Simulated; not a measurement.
# AuAgCd2I6, a composed functional: a self-consistent calculation at fixed positions

Program: an electronic-structure code (development build), plane waves with its own PAW datasets. The cell is a known structure type with other elements put in, then strained and with its atoms displaced. It was generated, and needn't be a real material.

## Input

Lengths are in Å, energies in eV and positions fractional. Keys for the starting density, mixing and convergence are left out.

```yaml
crystal:
  lattice:
    - [-0.024924, 8.130152, -0.027627]
    - [7.93354, -0.024924, 0.042644]
    - [3.922498, 4.073222, -6.007398]
  atoms:
    - { symbol: Au, position: [0.028457, 0.032163, 0.979036] }
    - { symbol: Ag, position: [0.514546, 0.509552, 0.01235] }
    - { symbol: Cd, position: [0.761131, 0.241551, 0.520893] }
    - { symbol: Cd, position: [0.246463, 0.752964, 0.534112] }
    - { symbol: I, position: [0.275833, 0.281318, 0.43612] }
    - { symbol: I, position: [0.716932, 0.748208, 0.565843] }
    - { symbol: I, position: [0.225371, 0.248993, 0.988751] }
    - { symbol: I, position: [0.236018, 0.839969, 0.971147] }
    - { symbol: I, position: [0.789242, 0.777107, 0.997864] }
    - { symbol: I, position: [0.790719, 0.203313, 0.003394] }
kpoints:
  mp_grid: { grid: [2, 2, 2], shift: [0, 0, 0] }
magnetization:
  spin_polarized: false
scf:
  occupations: { method: fermi_dirac }
hamiltonian:
  pseudopotentials: { kind: paw }
  xc:
    exchange: pbe
    correlation: pbe
    exx: { coeff: 0.444, omega: 0.197 }
basis:
  ecutwfc: 420
```

## Result

The hybrid ran on the mesh above. Its free energy and density were then corrected to a 3×3×3 mesh, by adding the change that a PBE run showed between the two meshes.

- Free energy: -82397.4751 eV per cell, -8239.7475 eV per atom (its zero depends on the PAW datasets)
- Valence electrons: 180
- k-points at the start of the run: 8
- Spin: not polarised

Electrons near each atom are the smooth valence density's integral over a sphere (radii in Å: Au 1.40, Ag 1.40, Cd 1.40, I 1.40). The spheres may overlap, only waves up to 11 Å⁻¹ are summed, and the values aren't ionic charges.

| Atom | Electrons |
|---|---|
| Au 1 | 18.52 |
| Ag 2 | 18.06 |
| Cd 3 | 18.35 |
| Cd 4 | 18.36 |
| I 5 | 15.12 |
| I 6 | 15.08 |
| I 7 | 15.22 |
| I 8 | 15.37 |
| I 9 | 15.11 |
| I 10 | 15.30 |

Long-wave Fourier components of the smooth valence density, as its integral over the cell times exp(-iG·r), in electrons:

| h k l | d, Å | Re | Im |
|---|---|---|---|
| 1 0 1 | 6.757 | 8.12 | 2.00 |
| 1 0 0 | 6.715 | 6.75 | -2.29 |
| 0 1 0 | 6.655 | 12.6 | -3.93 |
| 0 1 1 | 6.590 | 1.25 | 1.81 |
| 0 0 1 | 6.014 | 29.8 | 10.7 |
| 1 -1 0 | 5.695 | 31.7 | 4.41 |
| 1 1 1 | 5.660 | 27.2 | -5.40 |
| 1 -1 1 | 4.161 | 42.0 | -9.40 |
| 1 1 0 | 4.128 | 35.3 | -8.37 |
| 1 1 2 | 4.116 | 37.7 | -15.8 |
| 1 -1 -1 | 4.110 | 41.0 | 1.02 |
| 2 0 1 | 4.065 | 38.7 | -9.80 |
| 0 2 1 | 3.966 | 40.8 | -9.20 |
| 1 0 2 | 3.606 | 26.7 | 6.03 |

This state isn't known to be the ground state.
